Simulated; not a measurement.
# Sn4Tm2Li2, r2SCAN +U: a self-consistent calculation at fixed positions

Program: an electronic-structure code (development build), plane waves with its own PAW datasets. The cell is a known structure type with other elements put in, at an estimated volume. It was generated, and needn't be a real material.

## Input

Lengths are in Å, energies in eV and positions fractional. Keys for the starting density, mixing and convergence are left out.

```yaml
crystal:
  lattice:
    - [4.32313575, 0.0, 0.0]
    - [2.16156738, -8.78632242, 0.0]
    - [0.0, 0.0, -4.39996969]
  atoms:
    - { symbol: Sn, position: [0.459, 0.082, 0.75] }
    - { symbol: Sn, position: [0.541, 0.918, 0.25] }
    - { symbol: Tm, position: [0.099, 0.802, 0.75], spin: 1.4 }
    - { symbol: Tm, position: [0.901, 0.198, 0.25], spin: -1.4 }
    - { symbol: Sn, position: [0.754, 0.492, 0.75] }
    - { symbol: Sn, position: [0.246, 0.508, 0.25] }
    - { symbol: Li, position: [0.316, 0.368, 0.75] }
    - { symbol: Li, position: [0.684, 0.632, 0.25] }
  symmetry: { detect: false, time_reversal: true }
kpoints:
  mp_grid: { grid: [4, 2, 4], shift: [0.5, 0.0, 0.5] }
magnetization:
  spin_polarized: true
scf:
  occupations: { method: fermi_dirac }
hamiltonian:
  pseudopotentials: { kind: paw }
  xc: r2scan
  hubbard:
    projectors: all-electron-ortho-atomic
    sites: [{ species: Tm, l: f, u_eff: 4.53 }]
basis:
  ecutwfc: 500
```

## Result

- Free energy: -50412.2793 eV per cell, -6301.5349 eV per atom (its zero depends on the PAW datasets)
- Energy extrapolated to zero smearing: -50412.2080 eV per cell
- Valence electrons: 108
- k-points at the start of the run: 16
- Spin: collinear
- Total spin moment of the cell: about 0.0 μB

Electrons near each atom are the smooth valence density's integral over a sphere (radii in Å: Sn 1.40, Tm 1.40, Li 1.40). The spheres may overlap, only waves up to 11 Å⁻¹ are summed, and the values aren't ionic charges. The spin moments are the program's own, from other spheres that don't overlap.

| Atom | Electrons | Spin moment, μB |
|---|---|---|
| Sn 1 | 12.58 | 0.00 |
| Sn 2 | 12.58 | 0.00 |
| Tm 3 | 20.68 | 1.72 |
| Tm 4 | 20.68 | -1.72 |
| Sn 5 | 12.47 | 0.00 |
| Sn 6 | 12.47 | 0.00 |
| Li 7 | 3.43 | 0.00 |
| Li 8 | 3.43 | 0.00 |

Long-wave Fourier components of the smooth valence density, as its integral over the cell times exp(-iG·r), in electrons:

| h k l | d, Å | Re | Im |
|---|---|---|---|
| 0 1 0 | 8.786 | 6.78 | 0.00 |
| 0 2 0 | 4.393 | 1.90 | 0.00 |
| 1 0 0 | 4.198 | 8.50 | 0.00 |
| 1 1 0 | 4.198 | 8.50 | 0.00 |
| 0 1 1 | 3.934 | -19.6 | 0.00 |
| 0 1 -1 | 3.934 | 19.6 | 0.00 |
| 1 -1 0 | 3.478 | -20.4 | 0.00 |
| 1 2 0 | 3.478 | -20.4 | 0.00 |
| 0 2 1 | 3.109 | -10.3 | 0.00 |
| 0 2 -1 | 3.109 | 10.3 | 0.00 |
| 1 0 1 | 3.037 | 9.41 | 0.00 |
| 1 0 -1 | 3.037 | -9.41 | 0.00 |
| 1 1 1 | 3.037 | -9.40 | 0.00 |
| 1 1 -1 | 3.037 | 9.40 | 0.00 |

This state isn't known to be the ground state. An open f shell has many self-consistent states, and a run often ends in a higher one.
